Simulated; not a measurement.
# Ba3Cd2Sb4, PBEsol: a self-consistent calculation at fixed positions

Program: an electronic-structure code (development build), plane waves with its own PAW datasets. The cell is a known structure type with other elements put in, at an estimated volume, with no exact symmetry. It was generated, and needn't be a real material.

## Input

Lengths are in Å, energies in eV and positions fractional. Keys for the starting density, mixing and convergence are left out.

```yaml
crystal:
  lattice:
    - [0.07181768, 4.89533161, -0.00840014]
    - [8.85306457, -2.31609065, 0.08369468]
    - [2.83222893, 0.05513685, -7.07865373]
  atoms:
    - { symbol: Ba, position: [0.132891, 0.275892, 0.415493] }
    - { symbol: Ba, position: [0.849852, 0.717913, 0.590357] }
    - { symbol: Ba, position: [0.990891, 0.996614, 0.993408] }
    - { symbol: Cd, position: [0.322254, 0.671788, 0.962206] }
    - { symbol: Cd, position: [0.664002, 0.335718, 0.029935] }
    - { symbol: Sb, position: [0.225053, 0.422172, 0.806005] }
    - { symbol: Sb, position: [0.779838, 0.587937, 0.177982] }
    - { symbol: Sb, position: [0.521349, 0.995696, 0.681559] }
    - { symbol: Sb, position: [0.526233, 0.999984, 0.323223] }
kpoints:
  mp_grid: { grid: [4, 2, 3], shift: [0.0, 0.5, 0.5] }
magnetization:
  spin_polarized: false
scf:
  occupations: { method: fermi_dirac, width: 0.0583 }
  lower_state_search: "off"
hamiltonian:
  pseudopotentials: { kind: paw }
  xc: pbesol
basis:
  ecutwfc: 420
```

## Result

- Free energy: -59595.2875 eV per cell, -6621.6986 eV per atom (its zero depends on the PAW datasets)
- Energy extrapolated to zero smearing: -59595.2855 eV per cell
- Valence electrons: 130
- k-points at the start of the run: 12
- Spin: not polarised

Electrons near each atom are the smooth valence density's integral over a sphere (radii in Å: Ba 1.40, Cd 1.40, Sb 1.40). The spheres may overlap, only waves up to 11 Å⁻¹ are summed, and the values aren't ionic charges.

| Atom | Electrons |
|---|---|
| Ba 1 | 7.34 |
| Ba 2 | 7.36 |
| Ba 3 | 7.39 |
| Cd 4 | 18.77 |
| Cd 5 | 18.74 |
| Sb 6 | 13.18 |
| Sb 7 | 13.18 |
| Sb 8 | 13.23 |
| Sb 9 | 13.20 |

Long-wave Fourier components of the smooth valence density, as its integral over the cell times exp(-iG·r), in electrons:

| h k l | d, Å | Re | Im |
|---|---|---|---|
| 0 1 0 | 8.280 | -9.53 | 1.71 |
| 0 0 1 | 7.104 | 29.4 | 2.18 |
| 0 1 1 | 6.733 | -30.7 | 0.51 |
| 1 0 0 | 4.727 | -21.5 | 3.58 |
| 1 -1 0 | 4.660 | -18.8 | 3.28 |
| 0 1 -1 | 4.625 | -24.5 | 1.92 |
| 0 2 1 | 4.324 | -17.8 | 1.00 |
| 1 0 1 | 4.146 | 17.8 | -1.32 |
| 0 2 0 | 4.140 | 12.3 | 0.50 |
| 1 -1 -1 | 4.085 | 16.0 | -3.18 |
| 0 1 2 | 3.802 | -5.27 | 1.36 |
| 1 0 -1 | 3.754 | -25.3 | -0.40 |
| 1 -1 1 | 3.732 | -24.3 | -4.23 |
| 1 1 0 | 3.710 | -6.98 | 3.82 |

This state isn't known to be the ground state.
